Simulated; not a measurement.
# Pt3BPr, PBE: a self-consistent calculation at fixed positions

Program: an electronic-structure code (development build), plane waves with its own PAW datasets. The cell is strained, with displaced atoms. It was generated, and needn't be a real material.

## Input

Lengths are in Å, energies in eV and positions fractional. Keys for the starting density, mixing and convergence are left out.

```yaml
crystal:
  lattice:
    - [4.063176, 0.017156, -0.026059]
    - [0.017156, 4.134419, -0.031759]
    - [-0.033013, -0.040233, 5.098109]
  atoms:
    - { symbol: Pt, position: [0.055645, 0.503961, 0.494119] }
    - { symbol: Pt, position: [0.503892, 0.014616, 0.480878] }
    - { symbol: B, position: [0.506909, 0.475802, 0.672329] }
    - { symbol: Pr, position: [0.987893, 0.991878, 0.996583] }
    - { symbol: Pt, position: [0.542489, 0.490863, 0.062982] }
kpoints:
  mp_grid: { grid: [5, 4, 4], shift: [0.5, 0.5, 0.0] }
magnetization:
  spin_polarized: true
scf:
  occupations: { method: fermi_dirac, width: 0.1359 }
hamiltonian:
  pseudopotentials: { kind: paw }
  xc: pbe
basis:
  ecutwfc: 420
```

## Result

- Free energy: -44663.4404 eV per cell, -8932.6881 eV per atom (its zero depends on the PAW datasets)
- Energy extrapolated to zero smearing: -44663.2615 eV per cell
- Valence electrons: 70
- k-points at the start of the run: 40
- Spin: collinear
- Total spin moment of the cell: about 2.0 μB

Electrons near each atom are the smooth valence density's integral over a sphere (radii in Å: Pt 1.40, B 1.15, Pr 1.40). The spheres may overlap, only waves up to 11 Å⁻¹ are summed, and the values aren't ionic charges. The spin moments are the program's own, from other spheres that don't overlap.

| Atom | Electrons | Spin moment, μB |
|---|---|---|
| Pt 1 | 17.08 | -0.01 |
| Pt 2 | 17.04 | -0.01 |
| B 3 | 3.19 | 0.00 |
| Pr 4 | 10.50 | 1.95 |
| Pt 5 | 17.24 | -0.03 |

Long-wave Fourier components of the smooth valence density, as its integral over the cell times exp(-iG·r), in electrons:

| h k l | d, Å | Re | Im |
|---|---|---|---|
| 0 0 1 | 5.097 | -7.67 | -5.87 |
| 0 1 0 | 4.134 | -7.56 | -1.59 |
| 1 0 0 | 4.063 | -7.86 | -0.03 |
| 0 1 -1 | 3.235 | -3.60 | -1.64 |
| 1 0 -1 | 3.197 | -3.88 | 2.96 |
| 0 1 1 | 3.187 | -3.96 | 2.79 |
| 1 0 1 | 3.158 | -1.94 | 10.8 |
| 1 1 0 | 2.910 | -3.36 | 3.77 |
| 1 -1 0 | 2.886 | -3.89 | -0.81 |
| 1 1 -1 | 2.549 | 30.1 | -4.66 |
| 0 0 2 | 2.549 | 28.1 | -4.26 |
| 1 -1 1 | 2.513 | 28.0 | -5.66 |
| 1 -1 -1 | 2.509 | 29.8 | -3.78 |
| 1 1 1 | 2.505 | 28.2 | -6.63 |

This state isn't known to be the ground state. An open f shell has many self-consistent states, and a run often ends in a higher one.
